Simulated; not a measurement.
# HgGeS4Li2, r2SCAN: a self-consistent calculation at fixed positions

Program: an electronic-structure code (development build), plane waves with its own PAW datasets. The cell is a known structure type with other elements put in, at an estimated volume. It was generated, and needn't be a real material.

## Input

Lengths are in Å, energies in eV and positions fractional. Keys for the starting density, mixing and convergence are left out.

```yaml
crystal:
  lattice:
    - [-3.193816, 3.193816, 3.799977]
    - [3.193816, -3.193816, 3.799977]
    - [3.193816, 3.193816, -3.799977]
  atoms:
    - { symbol: Hg, position: [0.0, 0.0, 0.0], spin: 0.125 }
    - { symbol: Ge, position: [0.5, 0.5, 0.0], spin: 0.125 }
    - { symbol: S, position: [0.4654, 0.4654, 0.606], spin: 0.125 }
    - { symbol: S, position: [0.5346, 0.1406, 0.0], spin: 0.125 }
    - { symbol: S, position: [0.8594, 0.8594, 0.394], spin: 0.125 }
    - { symbol: S, position: [0.1406, 0.5346, 0.0], spin: 0.125 }
    - { symbol: Li, position: [0.75, 0.25, 0.5], spin: 0.125 }
    - { symbol: Li, position: [0.25, 0.75, 0.5], spin: 0.125 }
kpoints:
  mp_grid: { grid: [4, 4, 4], shift: [0.5, 0.5, 0.5] }
magnetization:
  spin_polarized: true
scf:
  occupations: { method: fermi_dirac, width: 0.0341 }
hamiltonian:
  pseudopotentials: { kind: paw }
  xc: r2scan
basis:
  ecutwfc: 500
total_charge: -1.0
```

## Result

- Free energy: -22162.9952 eV per cell, -2770.3744 eV per atom (its zero depends on the PAW datasets)
- Energy extrapolated to zero smearing: -22162.9895 eV per cell
- Valence electrons: 65
- k-points at the start of the run: 32 (the crystal's symmetry wasn't imposed)
- Spin: collinear, with every site's spin moment under 0.01 μB

Electrons near each atom are the smooth valence density's integral over a sphere (radii in Å: Hg 1.40, Ge 1.40, S 1.32, Li 1.40). The spheres may overlap, only waves up to 11 Å⁻¹ are summed, and the values aren't ionic charges.

| Atom | Electrons |
|---|---|
| Hg 1 | 18.51 |
| Ge 2 | 13.70 |
| S 3 | 5.50 |
| S 4 | 5.50 |
| S 5 | 5.50 |
| S 6 | 5.50 |
| Li 7 | 2.99 |
| Li 8 | 2.99 |

Long-wave Fourier components of the smooth valence density, as its integral over the cell times exp(-iG·r), in electrons:

| h k l | d, Å | Re | Im |
|---|---|---|---|
| 1 0 -1 | 4.890 | 1.73 | 0.00 |
| 0 1 0 | 4.890 | 1.73 | 0.00 |
| 0 1 -1 | 4.890 | 1.73 | 0.00 |
| 1 0 0 | 4.890 | 1.73 | 0.00 |
| 1 -1 0 | 4.517 | 24.8 | 0.00 |
| 0 0 1 | 4.517 | 24.8 | 0.00 |
| 1 1 -1 | 3.800 | 14.7 | 0.00 |
| 1 -1 1 | 3.194 | 17.6 | 0.00 |
| 1 -1 -1 | 3.194 | 17.6 | 0.00 |
| 0 2 -1 | 2.908 | 24.9 | -8.12 |
| 1 1 0 | 2.908 | 24.9 | 8.12 |
| 1 1 -2 | 2.908 | 24.9 | 8.12 |
| 2 0 -1 | 2.908 | 24.9 | -8.12 |
| 0 1 1 | 2.674 | 3.49 | -4.38 |

This state isn't known to be the ground state.
